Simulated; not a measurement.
# Ba2Zn2F8, r2SCAN: a self-consistent calculation at fixed positions

Program: an electronic-structure code (development build), plane waves with its own PAW datasets. The cell is a slab in vacuum. It was generated, and needn't be a real material.

## Input

Lengths are in Å, energies in eV and positions fractional. Keys for the starting density, mixing and convergence are left out.

```yaml
crystal:
  lattice:
    - [4.408789, 0.0, 0.0]
    - [2.289157, 7.210728, 0.0]
    - [0.0, 0.0, 17.825251]
  atoms:
    - { symbol: Ba, position: [0.852738, 0.286059, 0.139353] }
    - { symbol: Ba, position: [0.156995, 0.690169, 0.322744] }
    - { symbol: Zn, position: [0.478126, 0.135144, 0.313771] }
    - { symbol: Zn, position: [0.585251, 0.812873, 0.13186] }
    - { symbol: F, position: [0.323523, 0.408205, 0.234798] }
    - { symbol: F, position: [0.689198, 0.598575, 0.064002] }
    - { symbol: F, position: [0.369706, 0.287889, 0.050284] }
    - { symbol: F, position: [0.660312, 0.653377, 0.229665] }
    - { symbol: F, position: [0.489298, 0.046224, 0.195388] }
    - { symbol: F, position: [0.575307, 0.931905, 0.036453] }
    - { symbol: F, position: [0.899171, 0.116633, 0.30309] }
    - { symbol: F, position: [0.075007, 0.849154, 0.131041] }
kpoints:
  mp_grid: { grid: [4, 3, 1], shift: [0.5, 0.5, 0.0] }
magnetization:
  spin_polarized: false
scf:
  occupations: { method: fermi_dirac }
  lower_state_search: "off"
hamiltonian:
  pseudopotentials: { kind: paw }
  xc: r2scan
basis:
  ecutwfc: 500
```

## Result

- Free energy: -25064.4309 eV per cell, -2088.7026 eV per atom (its zero depends on the PAW datasets)
- Energy extrapolated to zero smearing: -25064.3178 eV per cell
- Valence electrons: 100
- k-points at the start of the run: 6
- Spin: not polarised

Electrons near each atom are the smooth valence density's integral over a sphere (radii in Å: Ba 1.40, Zn 1.40, F 0.96). The spheres may overlap, only waves up to 11 Å⁻¹ are summed, and the values aren't ionic charges.

| Atom | Electrons |
|---|---|
| Ba 1 | 7.27 |
| Ba 2 | 7.26 |
| Zn 3 | 11.20 |
| Zn 4 | 11.44 |
| F 5 | 6.68 |
| F 6 | 6.64 |
| F 7 | 6.57 |
| F 8 | 6.70 |
| F 9 | 6.71 |
| F 10 | 6.54 |
| F 11 | 6.71 |
| F 12 | 6.67 |

Long-wave Fourier components of the smooth valence density, as its integral over the cell times exp(-iG·r), in electrons:

| h k l | d, Å | Re | Im |
|---|---|---|---|
| 0 0 1 | 17.825 | 32.0 | -74.0 |
| 0 0 2 | 8.913 | -23.7 | -27.0 |
| 0 1 0 | 7.211 | 12.0 | 2.37 |
| 0 1 1 | 6.684 | 1.80 | -1.61 |
| 0 1 -1 | 6.684 | 1.27 | 16.3 |
| 0 0 3 | 5.942 | 4.04 | -4.83 |
| 0 1 2 | 5.606 | 8.74 | 4.72 |
| 0 1 -2 | 5.606 | -14.4 | 4.69 |
| 0 1 3 | 4.585 | 11.9 | -13.8 |
| 0 1 -3 | 4.585 | -6.71 | -8.51 |
| 0 0 4 | 4.456 | -3.24 | -22.5 |
| 1 1 0 | 4.230 | -17.0 | 4.47 |
| 1 0 0 | 4.202 | -25.5 | 7.47 |
| 1 1 1 | 4.115 | -7.76 | 0.34 |

This state isn't known to be the ground state.
